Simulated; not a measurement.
# Au2Ir2In8, revPBE: a self-consistent calculation at fixed positions

Program: an electronic-structure code (development build), plane waves with its own PAW datasets. The cell is a slab in vacuum. It was generated, and needn't be a real material.

## Input

Lengths are in Å, energies in eV and positions fractional. Keys for the starting density, mixing and convergence are left out.

```yaml
crystal:
  lattice:
    - [8.309569, 0.0, 0.0]
    - [0.192464, 8.769066, 0.0]
    - [0.0, 0.0, 13.747063]
  atoms:
    - { symbol: Au, position: [0.251554, 0.618093, 0.227629] }
    - { symbol: Au, position: [0.770683, 0.759117, 0.198013] }
    - { symbol: Ir, position: [0.276589, 0.92112, 0.118514] }
    - { symbol: Ir, position: [0.775881, 0.243408, 0.025506] }
    - { symbol: In, position: [0.067073, 0.700277, 0.028443] }
    - { symbol: In, position: [0.447165, 0.727841, 0.043111] }
    - { symbol: In, position: [0.559143, 0.410748, 0.133706] }
    - { symbol: In, position: [0.923061, 0.425196, 0.118027] }
    - { symbol: In, position: [0.231862, 0.211737, 0.191685] }
    - { symbol: In, position: [0.764964, 0.158072, 0.230247] }
    - { symbol: In, position: [0.002685, 0.100632, 0.103398] }
    - { symbol: In, position: [0.51745, 0.098014, 0.069169] }
kpoints:
  mp_grid: { grid: [2, 2, 1], shift: [0.0, 0.0, 0.0] }
magnetization:
  spin_polarized: false
scf:
  occupations: { method: fermi_dirac }
  lower_state_search: "off"
hamiltonian:
  pseudopotentials: { kind: paw }
  xc: revpbe
basis:
  ecutwfc: 420
```

## Result

- Free energy: -95030.5627 eV per cell, -7919.2136 eV per atom (its zero depends on the PAW datasets)
- Energy extrapolated to zero smearing: -95030.4492 eV per cell
- Valence electrons: 176
- k-points at the start of the run: 4
- Spin: not polarised

Electrons near each atom are the smooth valence density's integral over a sphere (radii in Å: Au 1.40, Ir 1.40, In 1.40). The spheres may overlap, only waves up to 11 Å⁻¹ are summed, and the values aren't ionic charges.

| Atom | Electrons |
|---|---|
| Au 1 | 17.63 |
| Au 2 | 17.63 |
| Ir 3 | 15.94 |
| Ir 4 | 16.13 |
| In 5 | 11.30 |
| In 6 | 11.50 |
| In 7 | 11.40 |
| In 8 | 11.60 |
| In 9 | 11.50 |
| In 10 | 11.42 |
| In 11 | 11.77 |
| In 12 | 11.54 |

Long-wave Fourier components of the smooth valence density, as its integral over the cell times exp(-iG·r), in electrons:

| h k l | d, Å | Re | Im |
|---|---|---|---|
| 0 0 1 | 13.747 | 107 | -110 |
| 0 1 0 | 8.769 | 5.24 | -2.52 |
| 1 0 0 | 8.308 | 3.66 | 2.08 |
| 0 1 1 | 7.393 | 8.37 | -6.29 |
| 0 1 -1 | 7.393 | 7.24 | -4.84 |
| 1 0 1 | 7.110 | -1.85 | 0.79 |
| 1 0 -1 | 7.110 | 3.63 | 6.62 |
| 0 0 2 | 6.873 | -3.40 | -98.4 |
| 1 1 0 | 6.098 | 25.2 | -4.48 |
| 1 -1 0 | 5.966 | -30.3 | 2.61 |
| 1 1 1 | 5.574 | 20.1 | -20.9 |
| 1 1 -1 | 5.574 | 18.8 | -4.25 |
| 1 -1 1 | 5.473 | -22.7 | -2.13 |
| 1 -1 -1 | 5.473 | -33.6 | -12.2 |

This state isn't known to be the ground state.
